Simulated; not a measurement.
# Co2CrGa, a composed functional: a self-consistent calculation at fixed positions

Program: an electronic-structure code (development build), plane waves with its own PAW datasets. The cell matches entry 1524165 of the Crystallography Open Database, at 1.045 times its volume per atom.

## Input

Lengths are in Å, energies in eV and positions fractional. Keys for the starting density, mixing and convergence are left out.

```yaml
crystal:
  lattice:
    - [0.0, 2.94542279, 2.94542279]
    - [2.94542279, 0.0, 2.94542279]
    - [2.94542279, 2.94542279, 0.0]
  atoms:
    - { symbol: Co, position: [0.25, 0.25, 0.25] }
    - { symbol: Co, position: [0.75, 0.75, 0.75] }
    - { symbol: Cr, position: [0.0, 0.0, 0.0] }
    - { symbol: Ga, position: [0.5, 0.5, 0.5] }
kpoints:
  mp_grid: { grid: [5, 5, 5], shift: [0.0, 0.0, 0.0] }
magnetization:
  spin_polarized: false
scf:
  occupations: { method: fermi_dirac }
  lower_state_search: "off"
hamiltonian:
  pseudopotentials: { kind: paw }
  xc: { exchange: rpw86, correlation: pbe }
basis:
  ecutwfc: 420
```

## Result

- Free energy: -17518.8495 eV per cell, -4379.7124 eV per atom (its zero depends on the PAW datasets)
- Energy extrapolated to zero smearing: -17518.6834 eV per cell
- Valence electrons: 61
- k-points at the start of the run: 10
- Spin: not polarised

Electrons near each atom are the smooth valence density's integral over a sphere (radii in Å: Co 1.39, Cr 1.40, Ga 1.40). The spheres may overlap, only waves up to 11 Å⁻¹ are summed, and the values aren't ionic charges.

| Atom | Electrons |
|---|---|
| Co 1 | 16.90 |
| Co 2 | 16.90 |
| Cr 3 | 13.61 |
| Ga 4 | 12.48 |

Long-wave Fourier components of the smooth valence density, as its integral over the cell times exp(-iG·r), in electrons:

| h k l | d, Å | Re | Im |
|---|---|---|---|
| 0 0 1 | 3.401 | 0.43 | 0.00 |
| 0 1 0 | 3.401 | 0.43 | 0.00 |
| 1 0 0 | 3.401 | 0.43 | 0.00 |
| 1 1 1 | 3.401 | 0.43 | 0.00 |
| 0 1 1 | 2.945 | -6.77 | 0.00 |
| 1 0 1 | 2.945 | -6.77 | 0.00 |
| 1 1 0 | 2.945 | -6.77 | 0.00 |
| 0 1 -1 | 2.083 | 33.7 | 0.00 |
| 1 0 -1 | 2.083 | 33.7 | 0.00 |
| 1 1 2 | 2.083 | 33.7 | 0.00 |
| 1 2 1 | 2.083 | 33.7 | 0.00 |
| 1 -1 0 | 2.083 | 33.7 | 0.00 |
| 2 1 1 | 2.083 | 33.7 | 0.00 |
| 1 1 -1 | 1.776 | -0.59 | 0.00 |

This state isn't known to be the ground state.
